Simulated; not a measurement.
# Cl8Ag2Au2, PBE: a self-consistent calculation at fixed positions

Program: an electronic-structure code (development build), plane waves with its own PAW datasets. The cell is strained, with displaced atoms. It was generated, and needn't be a real material.

## Input

Lengths are in Å, energies in eV and positions fractional. Keys for the starting density, mixing and convergence are left out.

```yaml
crystal:
  lattice:
    - [-0.008993, 3.995978, 0.007511]
    - [2.993603, -1.994645, 5.389577]
    - [9.899629, 1.965648, -5.409297]
  atoms:
    - { symbol: Cl, position: [0.316382, 0.133189, 0.139138] }
    - { symbol: Cl, position: [0.799163, 0.380816, 0.349928] }
    - { symbol: Cl, position: [0.701836, 0.882823, 0.863674] }
    - { symbol: Cl, position: [0.17849, 0.634502, 0.643712] }
    - { symbol: Cl, position: [0.246085, 0.339705, 0.909001] }
    - { symbol: Cl, position: [0.301323, 0.166051, 0.594518] }
    - { symbol: Cl, position: [0.772557, 0.673074, 0.084821] }
    - { symbol: Cl, position: [0.685162, 0.818516, 0.406433] }
    - { symbol: Ag, position: [0.736484, 0.267106, 0.742964] }
    - { symbol: Ag, position: [0.248299, 0.752781, 0.253074] }
    - { symbol: Au, position: [0.995873, 0.983978, 0.999482] }
    - { symbol: Au, position: [0.510454, 0.508849, 0.491366] }
kpoints:
  mp_grid: { grid: [5, 3, 2], shift: [0.0, 0.0, 0.0] }
magnetization:
  spin_polarized: false
scf:
  occupations: { method: fermi_dirac }
  lower_state_search: "off"
hamiltonian:
  pseudopotentials: { kind: paw }
  xc: pbe
basis:
  ecutwfc: 420
```

## Result

- Free energy: -50118.2142 eV per cell, -4176.5178 eV per atom (its zero depends on the PAW datasets)
- Energy extrapolated to zero smearing: -50118.2109 eV per cell
- Valence electrons: 132
- k-points at the start of the run: 16
- Spin: not polarised

Electrons near each atom are the smooth valence density's integral over a sphere (radii in Å: Cl 1.28, Ag 1.40, Au 1.40). The spheres may overlap, only waves up to 11 Å⁻¹ are summed, and the values aren't ionic charges.

| Atom | Electrons |
|---|---|
| Cl 1 | 6.31 |
| Cl 2 | 6.41 |
| Cl 3 | 6.48 |
| Cl 4 | 6.26 |
| Cl 5 | 6.19 |
| Cl 6 | 6.20 |
| Cl 7 | 6.36 |
| Cl 8 | 6.40 |
| Ag 9 | 17.91 |
| Ag 10 | 17.91 |
| Au 11 | 18.41 |
| Au 12 | 18.30 |

Long-wave Fourier components of the smooth valence density, as its integral over the cell times exp(-iG·r), in electrons:

| h k l | d, Å | Re | Im |
|---|---|---|---|
| 0 0 1 | 11.287 | -0.23 | -0.90 |
| 0 1 0 | 6.166 | -1.96 | 3.12 |
| 0 0 2 | 5.643 | 3.64 | 1.08 |
| 0 1 1 | 5.425 | 63.9 | 0.10 |
| 0 1 -1 | 5.398 | 1.58 | 1.13 |
| 0 1 2 | 4.175 | -0.88 | 0.93 |
| 0 1 -2 | 4.151 | 4.24 | 4.98 |
| 0 0 3 | 3.762 | 4.61 | -1.28 |
| 1 0 0 | 3.752 | -3.30 | 1.37 |
| 1 -1 0 | 3.752 | 7.24 | -5.51 |
| 1 0 1 | 3.748 | 7.09 | -0.43 |
| 1 -1 1 | 3.743 | 3.97 | -0.75 |
| 1 -1 -1 | 3.402 | 13.7 | 0.15 |
| 1 0 -1 | 3.399 | 43.5 | -0.63 |

This state isn't known to be the ground state.
